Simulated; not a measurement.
# Ti4O6, r2SCAN: a self-consistent calculation at fixed positions

Program: an electronic-structure code (development build), plane waves with its own PAW datasets. The cell is strained, with displaced atoms. It was generated, and needn't be a real material.

## Input

Lengths are in Å, energies in eV and positions fractional. Keys for the starting density, mixing and convergence are left out.

```yaml
crystal:
  lattice:
    - [5.51533796, 0.01025665, -0.00559485]
    - [3.02616717, 4.60801911, 0.02310343]
    - [3.01623739, 1.65767976, 4.29486691]
  atoms:
    - { symbol: Ti, position: [0.10311701, 0.07165086, 0.12614611] }
    - { symbol: Ti, position: [0.38141337, 0.41142855, 0.39496751] }
    - { symbol: Ti, position: [0.9118224, 0.8805879, 0.88420887] }
    - { symbol: Ti, position: [0.61064187, 0.60366301, 0.59909478] }
    - { symbol: O, position: [0.6888588, 0.80245279, 0.26888365] }
    - { symbol: O, position: [0.25043115, 0.68852843, 0.82162439] }
    - { symbol: O, position: [0.79601542, 0.25224592, 0.70917397] }
    - { symbol: O, position: [0.31673224, 0.19694643, 0.76080931] }
    - { symbol: O, position: [0.75644171, 0.29967099, 0.19277064] }
    - { symbol: O, position: [0.20125576, 0.75684031, 0.29628792] }
kpoints:
  mp_grid: { grid: [4, 4, 4], shift: [0.0, 0.5, 0.5] }
magnetization:
  spin_polarized: false
scf:
  occupations: { method: gaussian, width: 0.0993 }
  lower_state_search: "off"
hamiltonian:
  pseudopotentials: { kind: paw }
  xc: r2scan
basis:
  ecutwfc: 500
```

## Result

- Free energy: -13417.1067 eV per cell, -1341.7107 eV per atom (its zero depends on the PAW datasets)
- Energy extrapolated to zero smearing: -13417.1027 eV per cell
- Valence electrons: 84
- k-points at the start of the run: 32
- Spin: not polarised

Electrons near each atom are the smooth valence density's integral over a sphere (radii in Å: Ti 1.40, O 0.95). The spheres may overlap, only waves up to 11 Å⁻¹ are summed, and the values aren't ionic charges.

| Atom | Electrons |
|---|---|
| Ti 1 | 15.75 |
| Ti 2 | 14.64 |
| Ti 3 | 14.53 |
| Ti 4 | 15.47 |
| O 5 | 6.33 |
| O 6 | 6.33 |
| O 7 | 6.27 |
| O 8 | 6.13 |
| O 9 | 6.17 |
| O 10 | 6.82 |

Long-wave Fourier components of the smooth valence density, as its integral over the cell times exp(-iG·r), in electrons:

| h k l | d, Å | Re | Im |
|---|---|---|---|
| 1 1 1 | 4.614 | 0.10 | -0.50 |
| 1 0 0 | 4.316 | 0.47 | -0.89 |
| 0 0 1 | 4.288 | -0.35 | -0.74 |
| 0 1 0 | 4.287 | -0.12 | 2.68 |
| 0 1 1 | 3.802 | 18.1 | -1.03 |
| 1 1 0 | 3.783 | 19.4 | 0.61 |
| 1 0 1 | 3.769 | 15.9 | -1.75 |
| 2 1 1 | 2.751 | -30.8 | 0.21 |
| 1 2 1 | 2.748 | -30.2 | -1.67 |
| 1 1 2 | 2.744 | -31.6 | -1.38 |
| 1 0 -1 | 2.620 | 18.3 | -0.70 |
| 1 -1 0 | 2.614 | 16.5 | -1.59 |
| 0 1 -1 | 2.596 | 16.1 | 1.30 |
| 1 2 2 | 2.366 | -0.15 | -2.81 |

This state isn't known to be the ground state.
